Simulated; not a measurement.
# ThB6, PBE: a self-consistent calculation at fixed positions

Program: an electronic-structure code (development build), plane waves with its own PAW datasets. The cell is a known structure type with other elements put in, then strained and with its atoms displaced. It was generated, and needn't be a real material.

## Input

Lengths are in Å, energies in eV and positions fractional. Keys for the starting density, mixing and convergence are left out.

```yaml
crystal:
  lattice:
    - [3.956897, 0.050547, 0.044387]
    - [0.050547, 4.10897, -0.091128]
    - [0.044387, -0.091128, 4.327581]
  atoms:
    - { symbol: Th, position: [0.943181, 0.003539, 0.051245] }
    - { symbol: B, position: [0.455271, 0.529355, 0.23869] }
    - { symbol: B, position: [0.527326, 0.490922, 0.836622] }
    - { symbol: B, position: [0.226305, 0.509201, 0.465272] }
    - { symbol: B, position: [0.840057, 0.462224, 0.4826] }
    - { symbol: B, position: [0.482674, 0.267457, 0.546548] }
    - { symbol: B, position: [0.516241, 0.803681, 0.481148] }
kpoints:
  mp_grid: { grid: [5, 5, 4], shift: [0.5, 0.5, 0.0] }
magnetization:
  spin_polarized: false
scf:
  occupations: { method: fermi_dirac }
  lower_state_search: "off"
hamiltonian:
  pseudopotentials: { kind: paw }
  xc: pbe
basis:
  ecutwfc: 420
```

## Result

- Free energy: -14167.1535 eV per cell, -2023.8791 eV per atom (its zero depends on the PAW datasets)
- Energy extrapolated to zero smearing: -14167.1224 eV per cell
- Valence electrons: 30
- k-points at the start of the run: 51
- Spin: not polarised

Electrons near each atom are the smooth valence density's integral over a sphere (radii in Å: Th 1.40, B 1.15). The spheres may overlap, only waves up to 11 Å⁻¹ are summed, and the values aren't ionic charges.

| Atom | Electrons |
|---|---|
| Th 1 | 8.58 |
| B 2 | 4.19 |
| B 3 | 3.34 |
| B 4 | 4.49 |
| B 5 | 3.56 |
| B 6 | 4.02 |
| B 7 | 3.50 |

Long-wave Fourier components of the smooth valence density, as its integral over the cell times exp(-iG·r), in electrons:

| h k l | d, Å | Re | Im |
|---|---|---|---|
| 0 0 1 | 4.324 | -0.74 | -2.84 |
| 0 1 0 | 4.105 | -1.33 | -0.36 |
| 1 0 0 | 3.955 | -0.77 | 1.58 |
| 0 1 -1 | 3.044 | 4.53 | 0.85 |
| 1 0 1 | 2.951 | 3.91 | 0.34 |
| 0 1 1 | 2.914 | 5.87 | -0.31 |
| 1 0 -1 | 2.886 | 4.33 | 2.80 |
| 1 1 0 | 2.886 | 4.81 | 1.52 |
| 1 -1 0 | 2.812 | 4.22 | 2.01 |
| 1 1 -1 | 2.416 | 3.22 | 1.14 |
| 1 -1 1 | 2.408 | 4.97 | -0.23 |
| 1 1 1 | 2.384 | 3.35 | -0.37 |
| 1 -1 -1 | 2.310 | 1.49 | 0.71 |
| 0 0 2 | 2.162 | 2.85 | 0.01 |

This state isn't known to be the ground state.
